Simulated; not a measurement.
# Re2B2Cs, PBE: a self-consistent calculation at fixed positions

Program: an electronic-structure code (development build), plane waves with its own PAW datasets. The cell is a known structure type with other elements put in, at an estimated volume. It was generated, and needn't be a real material.

## Input

Lengths are in Å, energies in eV and positions fractional. Keys for the starting density, mixing and convergence are left out.

```yaml
crystal:
  lattice:
    - [0.0, 4.037271, 0.0]
    - [4.037271, 0.0, 0.0]
    - [2.018636, 2.018636, -5.851735]
  atoms:
    - { symbol: Re, position: [0.75, 0.25, 0.5] }
    - { symbol: Re, position: [0.25, 0.75, 0.5] }
    - { symbol: B, position: [0.375, 0.375, 0.25] }
    - { symbol: B, position: [0.625, 0.625, 0.75] }
    - { symbol: Cs, position: [0.0, 0.0, 0.0] }
kpoints:
  mp_grid: { grid: [5, 5, 3], shift: [0.5, 0.5, 0.0] }
magnetization:
  spin_polarized: false
scf:
  occupations: { method: fermi_dirac }
  lower_state_search: "off"
hamiltonian:
  pseudopotentials: { kind: paw }
  xc: pbe
basis:
  ecutwfc: 420
```

## Result

- Free energy: -27712.3326 eV per cell, -5542.4665 eV per atom (its zero depends on the PAW datasets)
- Energy extrapolated to zero smearing: -27712.2432 eV per cell
- Valence electrons: 45
- k-points at the start of the run: 24
- Spin: not polarised

Electrons near each atom are the smooth valence density's integral over a sphere (radii in Å: Re 1.40, B 1.15, Cs 1.40). The spheres may overlap, only waves up to 11 Å⁻¹ are summed, and the values aren't ionic charges.

| Atom | Electrons |
|---|---|
| Re 1 | 13.39 |
| Re 2 | 13.39 |
| B 3 | 2.42 |
| B 4 | 2.42 |
| Cs 5 | 6.79 |

Long-wave Fourier components of the smooth valence density, as its integral over the cell times exp(-iG·r), in electrons:

| h k l | d, Å | Re | Im |
|---|---|---|---|
| 0 0 1 | 5.852 | -18.6 | 0.00 |
| 0 1 1 | 3.817 | 1.88 | 0.00 |
| 1 0 0 | 3.817 | 1.88 | 0.00 |
| 0 1 0 | 3.817 | 1.88 | 0.00 |
| 1 0 1 | 3.817 | 1.88 | 0.00 |
| 0 0 2 | 2.926 | 16.1 | 0.00 |
| 1 1 1 | 2.855 | -10.4 | 0.00 |
| 1 -1 0 | 2.855 | -10.4 | 0.00 |
| 0 1 2 | 2.805 | 4.27 | 0.00 |
| 1 0 2 | 2.805 | 4.27 | 0.00 |
| 0 1 -1 | 2.805 | 4.27 | 0.00 |
| 1 0 -1 | 2.805 | 4.27 | 0.00 |
| 1 -1 -1 | 2.566 | 15.5 | 0.00 |
| 1 1 0 | 2.566 | 15.5 | 0.00 |

This state isn't known to be the ground state.
